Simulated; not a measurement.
# Ta2O5, PBEsol with spin-orbit coupling: a self-consistent calculation at fixed positions

Program: an electronic-structure code (development build), plane waves with its own PAW datasets. The cell matches entry 2102124 of the Crystallography Open Database, at 1.000 times its volume per atom.

## Input

Lengths are in Å, energies in eV and positions fractional. Keys for the starting density, mixing and convergence are left out.

```yaml
crystal:
  lattice:
    - [2.6126, 2.34955, 0.0]
    - [2.6126, -2.34955, 0.0]
    - [1.82822, 0.0, -5.56057]
  atoms:
    - { symbol: Ta, position: [0.2172, 0.2172, 0.7304] }
    - { symbol: Ta, position: [0.7828, 0.7828, 0.2696] }
    - { symbol: O, position: [0.353, 0.025, 0.066] }
    - { symbol: O, position: [0.975, 0.647, 0.934] }
    - { symbol: O, position: [0.771, 0.409, 0.677] }
    - { symbol: O, position: [0.591, 0.229, 0.323] }
    - { symbol: O, position: [0.201, 0.799, 0.5] }
kpoints:
  mp_grid: { grid: [5, 5, 3], shift: [0.0, 0.0, 0.0] }
magnetization:
  noncollinear: true
  spin_orbit: true
scf:
  occupations: { method: fermi_dirac }
hamiltonian:
  pseudopotentials: { kind: paw_fr }
  xc: pbesol
basis:
  ecutwfc: 420
```

## Result

- Free energy: -22462.7734 eV per cell, -3208.9676 eV per atom (its zero depends on the PAW datasets)
- Energy extrapolated to zero smearing: -22462.7706 eV per cell
- Valence electrons: 56
- k-points at the start of the run: 24
- Spin: spinor wavefunctions, with every site's spin moment under 0.01 μB

Electrons near each atom are the smooth valence density's integral over a sphere (radii in Å: Ta 1.40, O 0.95). The spheres may overlap, only waves up to 11 Å⁻¹ are summed, and the values aren't ionic charges.

| Atom | Electrons |
|---|---|
| Ta 1 | 12.06 |
| Ta 2 | 12.06 |
| O 3 | 5.73 |
| O 4 | 5.73 |
| O 5 | 5.98 |
| O 6 | 5.98 |
| O 7 | 5.79 |

Long-wave Fourier components of the smooth valence density, as its integral over the cell times exp(-iG·r), in electrons:

| h k l | d, Å | Re | Im |
|---|---|---|---|
| 0 0 1 | 5.561 | -2.68 | 0.00 |
| 0 1 0 | 3.413 | 2.89 | 0.32 |
| 1 0 0 | 3.413 | 2.89 | -0.32 |
| 0 1 1 | 3.235 | 11.1 | -5.62 |
| 1 0 1 | 3.235 | 11.1 | 5.62 |
| 0 0 2 | 2.780 | -6.52 | 0.00 |
| 0 1 -1 | 2.665 | -6.43 | 7.65 |
| 1 0 -1 | 2.665 | -6.43 | -7.65 |
| 1 1 1 | 2.587 | -1.20 | 0.00 |
| 1 1 0 | 2.482 | -7.55 | 0.00 |
| 0 1 2 | 2.425 | -1.95 | 7.52 |
| 1 0 2 | 2.425 | -1.95 | -7.52 |
| 1 -1 0 | 2.350 | -1.95 | -14.3 |
| 1 1 2 | 2.229 | -3.53 | 0.00 |

This state isn't known to be the ground state.
